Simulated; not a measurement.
# LuRu2B2, a composed functional: a self-consistent calculation at fixed positions

Program: an electronic-structure code (development build), plane waves with its own PAW datasets. The cell is a known structure type with other elements put in, then strained and with its atoms displaced. It was generated, and needn't be a real material.

## Input

Lengths are in Å, energies in eV and positions fractional. Keys for the starting density, mixing and convergence are left out.

```yaml
crystal:
  lattice:
    - [0.004374, 3.848913, -0.007338]
    - [3.853734, 0.004374, 0.02053]
    - [1.905669, 1.935002, -4.345517]
  atoms:
    - { symbol: Lu, position: [0.001392, 0.989323, 0.993219] }
    - { symbol: Ru, position: [0.752003, 0.244148, 0.500829] }
    - { symbol: Ru, position: [0.25347, 0.756893, 0.489113] }
    - { symbol: B, position: [0.275095, 0.302919, 0.432702] }
    - { symbol: B, position: [0.724586, 0.720534, 0.554587] }
kpoints:
  mp_grid: { grid: [3, 3, 3], shift: [0, 0, 0] }
magnetization:
  spin_polarized: false
scf:
  occupations: { method: fermi_dirac, width: 0.0192 }
hamiltonian:
  pseudopotentials: { kind: paw }
  xc:
    exchange: pbe
    correlation: pbe
    exx: { coeff: 0.357, omega: 0.315 }
basis:
  ecutwfc: 420
```

## Result

The hybrid ran on the mesh above. Its free energy and density were then corrected to a 5×5×4 mesh, by adding the change that a PBE run showed between the two meshes.

- Free energy: -26807.4891 eV per cell, -5361.4978 eV per atom (its zero depends on the PAW datasets)
- Valence electrons: 63
- k-points at the start of the run: 14
- Spin: not polarised

Electrons near each atom are the smooth valence density's integral over a sphere (radii in Å: Lu 1.40, Ru 1.40, B 1.15). The spheres may overlap, only waves up to 11 Å⁻¹ are summed, and the values aren't ionic charges.

| Atom | Electrons |
|---|---|
| Lu 1 | 23.00 |
| Ru 2 | 16.41 |
| Ru 3 | 16.42 |
| B 4 | 3.87 |
| B 5 | 3.85 |

Long-wave Fourier components of the smooth valence density, as its integral over the cell times exp(-iG·r), in electrons:

| h k l | d, Å | Re | Im |
|---|---|---|---|
| 0 0 1 | 4.352 | -8.45 | -0.07 |
| 0 1 0 | 3.538 | 18.7 | 1.31 |
| 1 0 1 | 3.525 | 17.2 | 0.59 |
| 1 0 0 | 3.515 | 18.0 | -0.16 |
| 0 1 1 | 3.510 | 18.1 | 2.05 |
| 1 1 1 | 2.726 | 0.76 | 1.35 |
| 1 -1 0 | 2.720 | 0.82 | -0.78 |
| 0 1 -1 | 2.330 | 14.2 | 0.27 |
| 1 0 2 | 2.321 | 16.2 | 1.21 |
| 1 -1 1 | 2.317 | 27.4 | -0.42 |
| 1 1 0 | 2.316 | 27.3 | 0.67 |
| 1 0 -1 | 2.312 | 15.6 | -0.79 |
| 0 1 2 | 2.306 | 14.3 | 2.13 |
| 1 1 2 | 2.305 | 27.0 | 2.67 |

This state isn't known to be the ground state.
